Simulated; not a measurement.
# V2Te2, r2SCAN: a self-consistent calculation at fixed positions

Program: an electronic-structure code (development build), plane waves with its own PAW datasets. The cell is a known structure type with other elements put in, at an estimated volume. It was generated, and needn't be a real material.

## Input

Lengths are in Å, energies in eV and positions fractional. Keys for the starting density, mixing and convergence are left out.

```yaml
crystal:
  lattice:
    - [5.80420186, 2.90210093, 2.90210093]
    - [2.90210093, 5.80420186, 2.90210093]
    - [2.90210093, 2.90210093, 5.80420186]
  atoms:
    - { symbol: V, position: [0.0, 0.0, 0.0], spin: 3.0 }
    - { symbol: V, position: [0.5, 0.5, 0.5], spin: -3.0 }
    - { symbol: Te, position: [0.25, 0.25, 0.25] }
    - { symbol: Te, position: [0.75, 0.75, 0.75] }
kpoints:
  mp_grid: { grid: [5, 5, 5], shift: [0.0, 0.0, 0.0] }
magnetization:
  spin_polarized: true
scf:
  occupations: { method: fermi_dirac }
hamiltonian:
  pseudopotentials: { kind: paw }
  xc: r2scan
basis:
  ecutwfc: 500
```

## Result

- Free energy: -19825.7511 eV per cell, -4956.4378 eV per atom (its zero depends on the PAW datasets)
- Energy extrapolated to zero smearing: -19825.7503 eV per cell
- Valence electrons: 58
- k-points at the start of the run: 19
- Spin: collinear
- Total spin moment of the cell: about 0.0 μB

Electrons near each atom are the smooth valence density's integral over a sphere (radii in Å: V 1.40, Te 1.40). The spheres may overlap, only waves up to 11 Å⁻¹ are summed, and the values aren't ionic charges. The spin moments are the program's own, from other spheres that don't overlap.

| Atom | Electrons | Spin moment, μB |
|---|---|---|
| V 1 | 11.78 | 2.73 |
| V 2 | 11.78 | -2.73 |
| Te 3 | 14.28 | 0.00 |
| Te 4 | 14.28 | 0.00 |

Long-wave Fourier components of the smooth valence density, as the integral over the cell of the density times exp(-iG·r), in electrons:

| h k l | d, Å | Re | Im |
|---|---|---|---|
| 0 1 1 | 3.351 | -2.72 | 0.00 |
| 1 0 1 | 3.351 | -2.72 | 0.00 |
| 1 1 0 | 3.351 | -2.72 | 0.00 |
| 2 2 2 | 3.351 | -2.67 | 0.00 |
| 1 1 2 | 2.902 | 34.5 | 0.00 |
| 1 2 1 | 2.902 | 34.5 | 0.00 |
| 2 1 1 | 2.902 | 34.5 | 0.00 |
| 0 1 -1 | 2.052 | 24.3 | 0.00 |
| 1 0 -1 | 2.052 | 24.3 | 0.00 |
| 1 -1 0 | 2.052 | 24.3 | 0.00 |
| 2 3 3 | 2.052 | 24.4 | 0.00 |
| 3 2 3 | 2.052 | 24.4 | 0.00 |
| 3 3 2 | 2.052 | 24.4 | 0.00 |
| 0 2 0 | 1.750 | 0.03 | 0.00 |

This state isn't known to be the ground state.
